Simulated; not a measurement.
# F6CsBr, B3LYP5: a self-consistent calculation at fixed positions

Program: an electronic-structure code (development build), plane waves with its own PAW datasets. The cell is strained, with displaced atoms. It was generated, and needn't be a real material.

## Input

Lengths are in Å, energies in eV and positions fractional. Keys for the starting density, mixing and convergence are left out.

```yaml
crystal:
  lattice:
    - [5.348732, 0.090893, 0.006818]
    - [-0.515273, 5.262574, -0.033782]
    - [-0.610394, -0.716248, 5.385375]
  atoms:
    - { symbol: F, position: [0.100099, 0.777275, 0.685759] }
    - { symbol: F, position: [0.698974, 0.070324, 0.817968] }
    - { symbol: F, position: [0.799426, 0.723695, 0.1113] }
    - { symbol: F, position: [0.893617, 0.191168, 0.298914] }
    - { symbol: F, position: [0.294704, 0.899546, 0.139297] }
    - { symbol: F, position: [0.212587, 0.302092, 0.894733] }
    - { symbol: Cs, position: [0.512412, 0.515489, 0.478356] }
    - { symbol: Br, position: [0.963872, 0.972896, 0.98477] }
kpoints:
  mp_grid: { grid: [2, 2, 2], shift: [0, 0, 0] }
magnetization:
  spin_polarized: false
scf:
  occupations: { method: fermi_dirac }
hamiltonian:
  pseudopotentials: { kind: paw }
  xc: b3lyp5
basis:
  ecutwfc: 420
```

## Result

The hybrid ran on the mesh above. Its free energy and density were then corrected to a 4×4×4 mesh, by adding the change that a BLYP run showed between the two meshes.

- Free energy: -13323.2408 eV per cell, -1665.4051 eV per atom (its zero depends on the PAW datasets)
- Valence electrons: 58
- k-points at the start of the run: 8
- Spin: not polarised

Electrons near each atom are the smooth valence density's integral over a sphere (radii in Å: F 0.96, Cs 1.40, Br 1.40). The spheres may overlap, only waves up to 11 Å⁻¹ are summed, and the values aren't ionic charges.

| Atom | Electrons |
|---|---|
| F 1 | 6.61 |
| F 2 | 6.73 |
| F 3 | 6.70 |
| F 4 | 6.61 |
| F 5 | 6.66 |
| F 6 | 6.59 |
| Cs 7 | 6.67 |
| Br 8 | 6.80 |

Long-wave Fourier components of the smooth valence density, as its integral over the cell times exp(-iG·r), in electrons:

| h k l | d, Å | Re | Im |
|---|---|---|---|
| 0 0 1 | 5.382 | 11.1 | 0.16 |
| 1 0 0 | 5.291 | 8.55 | 1.17 |
| 0 1 0 | 5.222 | 9.92 | 2.88 |
| 0 1 -1 | 4.032 | 8.56 | 0.25 |
| 1 0 -1 | 4.031 | 0.72 | -1.32 |
| 1 -1 0 | 3.909 | 5.03 | 1.77 |
| 1 0 1 | 3.558 | 8.67 | -0.98 |
| 1 1 0 | 3.550 | 7.07 | 3.18 |
| 0 1 1 | 3.516 | 10.3 | 0.92 |
| 1 1 -1 | 3.236 | 4.24 | 2.82 |
| 1 -1 1 | 3.178 | 3.69 | -0.88 |
| 1 -1 -1 | 3.147 | 3.79 | 1.56 |
| 1 1 1 | 2.749 | -24.2 | -1.22 |
| 0 0 2 | 2.691 | -5.76 | -1.00 |

This state isn't known to be the ground state.
